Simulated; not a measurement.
# Cr4V2C4, a composed functional: a self-consistent calculation at fixed positions

Program: an electronic-structure code (development build), plane waves with its own PAW datasets. The cell is strained, with displaced atoms. It was generated, and needn't be a real material.

## Input

Lengths are in Å, energies in eV and positions fractional. Keys for the starting density, mixing and convergence are left out.

```yaml
crystal:
  lattice:
    - [2.809203, 0.027018, 0.056324]
    - [1.360658, -4.623522, 0.004026]
    - [-0.138127, -0.036392, -7.292641]
  atoms:
    - { symbol: Cr, position: [0.09364, 0.766018, 0.913923] }
    - { symbol: Cr, position: [0.901542, 0.240554, 0.415891] }
    - { symbol: Cr, position: [0.741313, 0.324328, 0.099771] }
    - { symbol: Cr, position: [0.189287, 0.721609, 0.586044] }
    - { symbol: V, position: [0.407925, 0.200393, 0.764715] }
    - { symbol: V, position: [0.545367, 0.812645, 0.236548] }
    - { symbol: C, position: [0.720779, 0.483972, 0.805265] }
    - { symbol: C, position: [0.270798, 0.503437, 0.266156] }
    - { symbol: C, position: [0.43993, 0.990632, 0.982075] }
    - { symbol: C, position: [0.522142, 0.996751, 0.491755] }
kpoints:
  mp_grid: { grid: [7, 4, 3], shift: [0.0, 0.5, 0.0] }
magnetization:
  spin_polarized: false
scf:
  occupations: { method: fermi_dirac }
  lower_state_search: "off"
hamiltonian:
  pseudopotentials: { kind: paw }
  xc: { exchange: r2scan, correlation: pbesol }
basis:
  ecutwfc: 500
```

## Result

- Free energy: -20395.8326 eV per cell, -2039.5833 eV per atom (its zero depends on the PAW datasets)
- Energy extrapolated to zero smearing: -20395.7005 eV per cell
- Valence electrons: 98
- k-points at the start of the run: 42
- Spin: not polarised

Electrons near each atom are the smooth valence density's integral over a sphere (radii in Å: Cr 1.40, V 1.40, C 1.06). The spheres may overlap, only waves up to 11 Å⁻¹ are summed, and the values aren't ionic charges.

| Atom | Electrons |
|---|---|
| Cr 1 | 14.81 |
| Cr 2 | 14.43 |
| Cr 3 | 14.18 |
| Cr 4 | 13.89 |
| V 5 | 13.30 |
| V 6 | 13.13 |
| C 7 | 4.08 |
| C 8 | 4.14 |
| C 9 | 4.46 |
| C 10 | 4.26 |

Long-wave Fourier components of the smooth valence density, as its integral over the cell times exp(-iG·r), in electrons:

| h k l | d, Å | Re | Im |
|---|---|---|---|
| 0 0 1 | 7.288 | 2.27 | -0.79 |
| 0 1 0 | 4.636 | 1.93 | 0.73 |
| 0 1 1 | 3.929 | -5.68 | 3.30 |
| 0 1 -1 | 3.895 | 1.53 | -0.19 |
| 0 0 2 | 3.644 | 0.26 | 2.62 |
| 0 1 2 | 2.878 | 4.61 | 7.52 |
| 0 1 -2 | 2.852 | -1.27 | -3.45 |
| 1 0 0 | 2.701 | -1.52 | -1.75 |
| 1 1 0 | 2.673 | 12.6 | -0.67 |
| 1 0 -1 | 2.566 | -20.3 | 2.10 |
| 1 1 -1 | 2.538 | 16.8 | 4.44 |
| 1 0 1 | 2.500 | 11.8 | 7.48 |
| 1 1 1 | 2.482 | -17.3 | 0.96 |
| 0 0 3 | 2.429 | -7.24 | 1.60 |

This state isn't known to be the ground state.
